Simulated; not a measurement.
# Pd2Y, PBE: a self-consistent calculation at fixed positions

Program: an electronic-structure code (development build), plane waves with its own PAW datasets. The cell is strained, with displaced atoms. It was generated, and needn't be a real material.

## Input

Lengths are in Å, energies in eV and positions fractional. Keys for the starting density, mixing and convergence are left out.

```yaml
crystal:
  lattice:
    - [-0.043279, 4.168905, -0.064363]
    - [4.119254, -0.043279, -0.088304]
    - [2.145291, 2.141024, -4.975862]
  atoms:
    - { symbol: Pd, position: [0.768087, 0.279914, 0.49009] }
    - { symbol: Pd, position: [0.223569, 0.746933, 0.536299] }
    - { symbol: "Y", position: [0.004519, 0.973529, 0.000465] }
kpoints:
  mp_grid: { grid: [5, 5, 4], shift: [0.5, 0.0, 0.0] }
magnetization:
  spin_polarized: false
scf:
  occupations: { method: fermi_dirac }
  lower_state_search: "off"
hamiltonian:
  pseudopotentials: { kind: paw }
  xc: pbe
basis:
  ecutwfc: 420
```

## Result

- Free energy: -17795.1334 eV per cell, -5931.7111 eV per atom (its zero depends on the PAW datasets)
- Energy extrapolated to zero smearing: -17795.1016 eV per cell
- Valence electrons: 47
- k-points at the start of the run: 51
- Spin: not polarised

Electrons near each atom are the smooth valence density's integral over a sphere (radii in Å: Pd 1.40, Y 1.40). The spheres may overlap, only waves up to 11 Å⁻¹ are summed, and the values aren't ionic charges.

| Atom | Electrons |
|---|---|
| Pd 1 | 17.08 |
| Pd 2 | 17.08 |
| Y 3 | 8.65 |

Long-wave Fourier components of the smooth valence density, as its integral over the cell times exp(-iG·r), in electrons:

| h k l | d, Å | Re | Im |
|---|---|---|---|
| 0 0 1 | 4.894 | -22.2 | 2.49 |
| 1 0 1 | 3.879 | 6.77 | -0.21 |
| 0 1 1 | 3.855 | 5.31 | 1.26 |
| 1 0 0 | 3.790 | 10.3 | -0.08 |
| 0 1 0 | 3.736 | 3.44 | 1.28 |
| 1 -1 0 | 2.961 | -17.7 | -3.56 |
| 1 1 1 | 2.897 | -17.2 | 3.86 |
| 0 1 2 | 2.613 | 8.00 | -0.27 |
| 1 0 2 | 2.610 | 1.27 | 0.29 |
| 1 1 2 | 2.553 | 23.8 | -3.90 |
| 1 -1 -1 | 2.543 | 23.5 | 2.98 |
| 1 0 -1 | 2.530 | -1.42 | -0.72 |
| 1 -1 1 | 2.523 | 23.8 | -0.30 |
| 0 1 -1 | 2.504 | 8.88 | 0.67 |

This state isn't known to be the ground state.
